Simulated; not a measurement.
# Ag2Se4In2, PBE: a self-consistent calculation at fixed positions

Program: an electronic-structure code (development build), plane waves with its own PAW datasets. The cell matches entry 1509409 of the Crystallography Open Database, at 1.046 times its volume per atom.

## Input

Lengths are in Å, energies in eV and positions fractional. Keys for the starting density, mixing and convergence are left out.

```yaml
crystal:
  lattice:
    - [0.0, 6.195555, 0.0]
    - [6.195555, 0.0, 0.0]
    - [3.097778, 3.097778, -5.943929]
  atoms:
    - { symbol: Ag, position: [0.0, 0.0, 0.0] }
    - { symbol: Ag, position: [0.75, 0.25, 0.5] }
    - { symbol: Se, position: [0.375, 0.38345, 0.75] }
    - { symbol: Se, position: [0.61655, 0.125, 0.25] }
    - { symbol: Se, position: [0.875, 0.86655, 0.75] }
    - { symbol: Se, position: [0.13345, 0.625, 0.25] }
    - { symbol: In, position: [0.5, 0.5, 0.0] }
    - { symbol: In, position: [0.25, 0.75, 0.5] }
kpoints:
  mp_grid: { grid: [4, 4, 3], shift: [0.0, 0.0, 0.0] }
magnetization:
  spin_polarized: false
scf:
  occupations: { method: fermi_dirac }
  lower_state_search: "off"
hamiltonian:
  pseudopotentials: { kind: paw }
  xc: pbe
basis:
  ecutwfc: 420
```

## Result

- Free energy: -48256.4769 eV per cell, -6032.0596 eV per atom (its zero depends on the PAW datasets)
- Energy extrapolated to zero smearing: -48256.4689 eV per cell
- Valence electrons: 128
- k-points at the start of the run: 17
- Spin: not polarised

Electrons near each atom are the smooth valence density's integral over a sphere (radii in Å: Ag 1.40, Se 1.40, In 1.40). The spheres may overlap, only waves up to 11 Å⁻¹ are summed, and the values aren't ionic charges.

| Atom | Electrons |
|---|---|
| Ag 1 | 18.01 |
| Ag 2 | 18.01 |
| Se 3 | 15.06 |
| Se 4 | 15.06 |
| Se 5 | 15.06 |
| Se 6 | 15.06 |
| In 7 | 11.46 |
| In 8 | 11.46 |

Long-wave Fourier components of the smooth valence density, as its integral over the cell times exp(-iG·r), in electrons:

| h k l | d, Å | Re | Im |
|---|---|---|---|
| 0 1 0 | 5.494 | 4.93 | -4.93 |
| 0 1 1 | 5.494 | 4.93 | 4.93 |
| 1 0 0 | 5.494 | 4.93 | 4.93 |
| 1 0 1 | 5.494 | 4.93 | -4.93 |
| 1 1 0 | 3.526 | 45.0 | 47.8 |
| 1 -1 1 | 3.526 | 45.0 | 47.8 |
| 1 -1 -1 | 3.526 | 45.0 | -47.8 |
| 1 1 2 | 3.526 | 45.0 | -47.8 |
| 0 1 2 | 3.338 | 6.34 | -6.34 |
| 0 1 -1 | 3.338 | 6.34 | 6.34 |
| 1 0 2 | 3.338 | 6.34 | 6.34 |
| 1 0 -1 | 3.338 | 6.34 | -6.34 |
| 0 2 1 | 3.098 | -2.95 | 0.00 |
| 2 0 1 | 3.098 | -2.95 | 0.00 |

This state isn't known to be the ground state.
